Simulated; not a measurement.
# La4Pd2O8, r2SCAN: a self-consistent calculation at fixed positions

Program: an electronic-structure code (development build), plane waves with its own PAW datasets. The cell is a slab in vacuum. It was generated, and needn't be a real material.

## Input

Lengths are in Å, energies in eV and positions fractional. Keys for the starting density, mixing and convergence are left out.

```yaml
crystal:
  lattice:
    - [4.229008, 0.0, 0.0]
    - [2.508214, 6.643246, 0.0]
    - [0.0, 0.0, 21.55548277]
  atoms:
    - { symbol: La, position: [0.445438, 0.131057, 0.46513408] }
    - { symbol: La, position: [0.531614, 0.921057, 0.62911295] }
    - { symbol: La, position: [0.677303, 0.595964, 0.41672539] }
    - { symbol: La, position: [0.854941, 0.36996, 0.58026915] }
    - { symbol: Pd, position: [0.003844, 0.000599, 0.35206536] }
    - { symbol: Pd, position: [0.150707, 0.737583, 0.52884183] }
    - { symbol: O, position: [0.029541, 0.866403, 0.43510501] }
    - { symbol: O, position: [0.188417, 0.64853, 0.6078471] }
    - { symbol: O, position: [0.549782, 0.988987, 0.35116264] }
    - { symbol: O, position: [0.661676, 0.758536, 0.52261645] }
    - { symbol: O, position: [0.299697, 0.412091, 0.39126799] }
    - { symbol: O, position: [0.425213, 0.210339, 0.56488493] }
    - { symbol: O, position: [0.89127, 0.343884, 0.47805943] }
    - { symbol: O, position: [0.94296, 0.128425, 0.64883736] }
kpoints:
  mp_grid: { grid: [5, 3, 1], shift: [0.5, 0.5, 0.0] }
magnetization:
  spin_polarized: false
scf:
  occupations: { method: fermi_dirac }
hamiltonian:
  pseudopotentials: { kind: paw }
  xc: r2scan
basis:
  ecutwfc: 500
```

## Result

- Free energy: -43590.5676 eV per cell, -3113.6120 eV per atom (its zero depends on the PAW datasets)
- Energy extrapolated to zero smearing: -43590.4989 eV per cell
- Valence electrons: 128
- k-points at the start of the run: 8
- Spin: not polarised

Electrons near each atom are the smooth valence density's integral over a sphere (radii in Å: La 1.40, Pd 1.40, O 0.95). The spheres may overlap, only waves up to 11 Å⁻¹ are summed, and the values aren't ionic charges.

| Atom | Electrons |
|---|---|
| La 1 | 8.30 |
| La 2 | 8.13 |
| La 3 | 8.24 |
| La 4 | 8.42 |
| Pd 5 | 17.22 |
| Pd 6 | 17.75 |
| O 7 | 5.64 |
| O 8 | 5.71 |
| O 9 | 5.57 |
| O 10 | 5.68 |
| O 11 | 5.58 |
| O 12 | 5.78 |
| O 13 | 5.81 |
| O 14 | 5.66 |

Long-wave Fourier components of the smooth valence density, as its integral over the cell times exp(-iG·r), in electrons:

| h k l | d, Å | Re | Im |
|---|---|---|---|
| 0 0 1 | 21.555 | -104 | -5.90 |
| 0 0 2 | 10.778 | 48.6 | 4.92 |
| 0 0 3 | 7.185 | 2.27 | 3.32 |
| 0 1 0 | 6.643 | 19.0 | 9.59 |
| 0 1 1 | 6.349 | -9.55 | -19.0 |
| 0 1 -1 | 6.349 | -8.82 | -0.58 |
| 0 1 2 | 5.655 | -9.09 | 20.5 |
| 0 1 -2 | 5.655 | -12.8 | -0.73 |
| 0 0 4 | 5.389 | -22.1 | -12.5 |
| 0 1 3 | 4.878 | 17.9 | -12.8 |
| 0 1 -3 | 4.878 | 26.6 | -5.38 |
| 0 0 5 | 4.311 | 11.5 | 15.3 |
| 0 1 4 | 4.185 | -7.14 | 2.64 |
| 0 1 -4 | 4.185 | -20.7 | 11.8 |

This state isn't known to be the ground state.
